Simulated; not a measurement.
# Sn2Ti2Pt2, PBE +U: a self-consistent calculation at fixed positions

Program: an electronic-structure code (development build), plane waves with its own PAW datasets. The cell is strained, with displaced atoms. It was generated, and needn't be a real material.

## Input

Lengths are in Å, energies in eV and positions fractional. Keys for the starting density, mixing and convergence are left out.

```yaml
crystal:
  lattice:
    - [-3.109657, 0.018004, 3.081564]
    - [3.09112, 0.00308, 3.063027]
    - [-0.014924, 6.152986, 0.021084]
  atoms:
    - { symbol: Sn, position: [0.014609, 0.000592, 0.501149] }
    - { symbol: Sn, position: [0.512918, 0.489583, 0.903726] }
    - { symbol: Ti, position: [0.991592, 0.974788, 0.991627] }
    - { symbol: Ti, position: [0.471357, 0.504701, 0.50027] }
    - { symbol: Pt, position: [0.911462, 0.45892, 0.238744] }
    - { symbol: Pt, position: [0.493605, 0.070749, 0.745954] }
kpoints:
  mp_grid: { grid: [4, 4, 3], shift: [0.0, 0.0, 0.5] }
magnetization:
  spin_polarized: false
scf:
  occupations: { method: fermi_dirac }
hamiltonian:
  pseudopotentials: { kind: paw }
  xc: pbe
  hubbard: { projectors: atomic, sites: [{ species: Ti, l: d, u_eff: 5.42 }] }
basis:
  ecutwfc: 420
```

## Result

- Free energy: -42081.2482 eV per cell, -7013.5414 eV per atom (its zero depends on the PAW datasets)
- Energy extrapolated to zero smearing: -42081.2165 eV per cell
- Valence electrons: 88
- k-points at the start of the run: 26
- Spin: not polarised

Electrons near each atom are the smooth valence density's integral over a sphere (radii in Å: Sn 1.40, Ti 1.40, Pt 1.40). The spheres may overlap, only waves up to 11 Å⁻¹ are summed, and the values aren't ionic charges.

| Atom | Electrons |
|---|---|
| Sn 1 | 12.53 |
| Sn 2 | 13.20 |
| Ti 3 | 10.80 |
| Ti 4 | 11.09 |
| Pt 5 | 17.18 |
| Pt 6 | 17.88 |

Eigenvalues of the Hubbard occupation matrices (for one spin):

- Ti 3 3d: 0.15 0.21 0.24 0.49 0.71
- Ti 4 3d: 0.21 0.24 0.25 0.48 0.73

Long-wave Fourier components of the smooth valence density, as the integral over the cell of the density times exp(-iG·r), in electrons:

| h k l | d, Å | Re | Im |
|---|---|---|---|
| 0 0 1 | 6.153 | -1.44 | 7.49 |
| 1 0 0 | 4.378 | -2.02 | 5.61 |
| 0 1 0 | 4.351 | -1.06 | -8.66 |
| 1 0 1 | 3.581 | 7.07 | -24.1 |
| 0 1 1 | 3.555 | 0.66 | 19.0 |
| 1 0 -1 | 3.553 | -6.35 | 31.7 |
| 0 1 -1 | 3.550 | -4.31 | -17.9 |
| 1 -1 0 | 3.100 | 10.7 | -9.75 |
| 0 0 2 | 3.076 | 3.82 | 6.24 |
| 1 1 0 | 3.072 | 13.3 | -1.90 |
| 1 -1 1 | 2.774 | 0.64 | 2.99 |
| 1 -1 -1 | 2.763 | -4.24 | -7.83 |
| 1 1 1 | 2.756 | -13.0 | 2.78 |
| 1 1 -1 | 2.741 | 9.51 | -1.98 |

This state isn't known to be the ground state.
